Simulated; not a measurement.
# Nb4N4, r2SCAN: a self-consistent calculation at fixed positions

Program: an electronic-structure code (development build), plane waves with its own PAW datasets. The cell is strained, with displaced atoms. It was generated, and needn't be a real material.

## Input

Lengths are in Å, energies in eV and positions fractional. Keys for the starting density, mixing and convergence are left out.

```yaml
crystal:
  lattice:
    - [-2.200398, 0.000192, 2.204894]
    - [2.201736, -4.401255, 2.205848]
    - [2.196379, 4.396281, 2.201257]
  atoms:
    - { symbol: Nb, position: [0.98316, 0.24747, 0.746469] }
    - { symbol: Nb, position: [0.993234, 0.752923, 0.247422] }
    - { symbol: Nb, position: [0.500036, 0.255244, 0.254058] }
    - { symbol: Nb, position: [0.496823, 0.755634, 0.752765] }
    - { symbol: "N", position: [0.008254, 0.01132, 0.994912] }
    - { symbol: "N", position: [0.014778, 0.48304, 0.498118] }
    - { symbol: "N", position: [0.500027, 0.994644, 0.49883] }
    - { symbol: "N", position: [0.515973, 0.509976, 0.019572] }
kpoints:
  mp_grid: { grid: [6, 4, 4], shift: [0.0, 0.0, 0.0] }
magnetization:
  spin_polarized: false
scf:
  occupations: { method: fermi_dirac }
  lower_state_search: "off"
hamiltonian:
  pseudopotentials: { kind: paw }
  xc: r2scan
basis:
  ecutwfc: 500
```

## Result

- Free energy: -19802.4358 eV per cell, -2475.3045 eV per atom (its zero depends on the PAW datasets)
- Energy extrapolated to zero smearing: -19802.3789 eV per cell
- Valence electrons: 72
- k-points at the start of the run: 52
- Spin: not polarised

Electrons near each atom are the smooth valence density's integral over a sphere (radii in Å: Nb 1.40, N 1.02). The spheres may overlap, only waves up to 11 Å⁻¹ are summed, and the values aren't ionic charges.

| Atom | Electrons |
|---|---|
| Nb 1 | 11.74 |
| Nb 2 | 11.75 |
| Nb 3 | 11.79 |
| Nb 4 | 11.68 |
| N 5 | 5.13 |
| N 6 | 5.13 |
| N 7 | 5.13 |
| N 8 | 5.13 |

Long-wave Fourier components of the smooth valence density, as the integral over the cell of the density times exp(-iG·r), in electrons:

| h k l | d, Å | Re | Im |
|---|---|---|---|
| 0 1 0 | 5.086 | 0.39 | -0.35 |
| 0 0 1 | 5.078 | -0.18 | -0.47 |
| 0 1 -1 | 4.399 | -0.03 | -0.24 |
| 1 0 0 | 3.115 | -0.05 | 0.77 |
| 0 1 1 | 3.113 | 0.06 | 1.86 |
| 1 1 0 | 2.658 | 0.63 | -0.98 |
| 1 0 1 | 2.657 | -0.16 | 0.86 |
| 0 2 -1 | 2.655 | -0.27 | -1.35 |
| 1 -1 0 | 2.655 | -0.24 | 0.63 |
| 1 0 -1 | 2.653 | 0.27 | -0.02 |
| 0 1 -2 | 2.651 | -0.22 | -1.17 |
| 0 2 0 | 2.543 | -10.4 | 0.83 |
| 1 -1 1 | 2.542 | -10.3 | -2.29 |
| 1 1 -1 | 2.542 | -10.3 | -1.07 |

This state isn't known to be the ground state.
